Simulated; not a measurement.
# N2, PBE: a self-consistent calculation at fixed positions

Program: an electronic-structure code (development build), plane waves with its own PAW datasets. The system is an isolated atom, molecule or cluster in a periodic box.

## Input

Lengths are in Å, energies in eV and positions fractional. Keys for the starting density, mixing and convergence are left out.

```yaml
crystal:
  lattice:
    - [7.976947, 0.0, 0.0]
    - [0.0, 7.95349, 0.0]
    - [0.0, 0.0, 5.434303]
  atoms:
    - { symbol: "N", position: [0.25286, 0.298983, 0.017424] }
    - { symbol: "N", position: [0.033905, 0.188389, 0.011082] }
kpoints:
  mp_grid: { grid: [1, 1, 1], shift: [0.0, 0.0, 0.0] }
magnetization:
  spin_polarized: false
scf:
  occupations: { method: fermi_dirac }
  lower_state_search: "off"
hamiltonian:
  pseudopotentials: { kind: paw }
  xc: pbe
basis:
  ecutwfc: 420
```

## Result

- Free energy: -757.6092 eV per cell, -378.8046 eV per atom (its zero depends on the PAW datasets)
- Energy extrapolated to zero smearing: -757.6078 eV per cell
- Valence electrons: 10
- k-points at the start of the run: 1
- Spin: not polarised

Electrons near each atom are the smooth valence density's integral over a sphere (radii in Å: N 1.02). The spheres may overlap, only waves up to 11 Å⁻¹ are summed, and the values aren't ionic charges.

| Atom | Electrons |
|---|---|
| N 1 | 4.02 |
| N 2 | 4.02 |

Long-wave Fourier components of the smooth valence density, as its integral over the cell times exp(-iG·r), in electrons:

| h k l | d, Å | Re | Im |
|---|---|---|---|
| 1 0 0 | 7.977 | 4.48 | -5.65 |
| 0 1 0 | 7.954 | 0.35 | -8.73 |
| 1 1 0 | 5.632 | -3.40 | -2.92 |
| 1 -1 0 | 5.632 | 6.59 | 4.81 |
| 0 0 1 | 5.434 | 8.54 | -0.77 |
| 1 0 1 | 4.491 | 3.34 | -5.10 |
| 1 0 -1 | 4.491 | 4.34 | -4.57 |
| 0 1 1 | 4.487 | -0.37 | -7.46 |
| 0 1 -1 | 4.487 | 0.98 | -7.52 |
| 2 0 0 | 3.989 | -0.35 | -1.49 |
| 0 2 0 | 3.977 | -5.78 | -0.46 |
| 1 1 1 | 3.911 | -3.03 | -2.16 |
| 1 1 -1 | 3.911 | -2.77 | -2.85 |
| 1 -1 1 | 3.911 | 6.00 | 3.61 |

This state isn't known to be the ground state.
